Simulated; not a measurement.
# S8As8Ni8, r2SCAN: a self-consistent calculation at fixed positions

Program: an electronic-structure code (development build), plane waves with its own PAW datasets. The cell is strained, with displaced atoms. It was generated, and needn't be a real material.

## Input

Lengths are in Å, energies in eV and positions fractional. Keys for the starting density, mixing and convergence are left out.

```yaml
crystal:
  lattice:
    - [5.719902, 0.043528, -5.681508]
    - [0.042756, 5.714694, -0.000773]
    - [5.701897, 0.041983, 5.663502]
  atoms:
    - { symbol: S, position: [0.003016, 0.635973, 0.656683] }
    - { symbol: S, position: [0.502452, 0.647206, 0.137754] }
    - { symbol: S, position: [0.357882, 0.363793, 0.495883] }
    - { symbol: S, position: [0.851944, 0.362134, 0.001567] }
    - { symbol: S, position: [0.383732, 0.858619, 0.748543] }
    - { symbol: S, position: [0.89023, 0.863351, 0.241446] }
    - { symbol: S, position: [0.248691, 0.157363, 0.109613] }
    - { symbol: S, position: [0.751119, 0.149604, 0.597627] }
    - { symbol: As, position: [0.00285, 0.392937, 0.411291] }
    - { symbol: As, position: [0.499534, 0.413515, 0.914328] }
    - { symbol: As, position: [0.091597, 0.600503, 0.008574] }
    - { symbol: As, position: [0.58736, 0.587719, 0.494913] }
    - { symbol: As, position: [0.156304, 0.07851, 0.752831] }
    - { symbol: As, position: [0.657628, 0.08571, 0.241945] }
    - { symbol: As, position: [0.253937, 0.911732, 0.344492] }
    - { symbol: As, position: [0.756867, 0.902429, 0.843105] }
    - { symbol: Ni, position: [0.999845, 0.987079, 0.998948] }
    - { symbol: Ni, position: [0.493683, 0.001316, 0.499866] }
    - { symbol: Ni, position: [0.994812, 0.019158, 0.499937] }
    - { symbol: Ni, position: [0.493907, 0.988169, 0.993013] }
    - { symbol: Ni, position: [0.256996, 0.509557, 0.240079] }
    - { symbol: Ni, position: [0.750255, 0.502795, 0.746419] }
    - { symbol: Ni, position: [0.25431, 0.486668, 0.749277] }
    - { symbol: Ni, position: [0.755863, 0.507131, 0.250875] }
kpoints:
  mp_grid: { grid: [3, 3, 3], shift: [0.0, 0.5, 0.5] }
magnetization:
  spin_polarized: false
scf:
  occupations: { method: fermi_dirac, width: 0.0146 }
  lower_state_search: "off"
hamiltonian:
  pseudopotentials: { kind: paw }
  xc: r2scan
basis:
  ecutwfc: 500
```

## Result

- Free energy: -92930.9989 eV per cell, -3872.1250 eV per atom (its zero depends on the PAW datasets)
- Energy extrapolated to zero smearing: -92930.9932 eV per cell
- Valence electrons: 312
- k-points at the start of the run: 14
- Spin: not polarised

Electrons near each atom are the smooth valence density's integral over a sphere (radii in Å: S 1.32, As 1.40, Ni 1.38). The spheres may overlap, only waves up to 11 Å⁻¹ are summed, and the values aren't ionic charges.

| Atom | Electrons |
|---|---|
| S 1 | 5.41 |
| S 2 | 5.55 |
| S 3 | 5.51 |
| S 4 | 5.43 |
| S 5 | 5.54 |
| S 6 | 5.52 |
| S 7 | 5.44 |
| S 8 | 5.44 |
| As 9 | 14.08 |
| As 10 | 14.13 |
| As 11 | 14.11 |
| As 12 | 14.12 |
| As 13 | 14.17 |
| As 14 | 14.07 |
| As 15 | 14.06 |
| As 16 | 14.02 |
| Ni 17 | 17.99 |
| Ni 18 | 17.87 |
| Ni 19 | 17.94 |
| Ni 20 | 17.90 |
| Ni 21 | 17.98 |
| Ni 22 | 17.89 |
| Ni 23 | 17.86 |
| Ni 24 | 17.87 |

Long-wave Fourier components of the smooth valence density, as the integral over the cell of the density times exp(-iG·r), in electrons:

| h k l | d, Å | Re | Im |
|---|---|---|---|
| 1 0 0 | 8.062 | -0.32 | -1.36 |
| 0 0 1 | 8.036 | 1.97 | -0.57 |
| 0 1 0 | 5.714 | 0.67 | 1.89 |
| 1 0 1 | 5.710 | 0.71 | 0.28 |
| 1 0 -1 | 5.673 | -0.01 | -1.36 |
| 1 1 0 | 4.686 | 1.52 | -3.25 |
| 0 1 1 | 4.680 | 0.33 | 7.80 |
| 1 -1 0 | 4.638 | 3.23 | 1.00 |
| 0 1 -1 | 4.634 | -1.42 | 5.93 |
| 1 1 1 | 4.070 | 0.21 | 32.5 |
| 2 0 0 | 4.031 | 0.26 | -20.4 |
| 1 1 -1 | 4.026 | -0.58 | 33.3 |
| 1 -1 -1 | 4.025 | -1.84 | -31.6 |
| 0 0 2 | 4.018 | 1.75 | 25.7 |

This state isn't known to be the ground state. Spin polarisation was switched off, and a magnetic state may lie much lower.
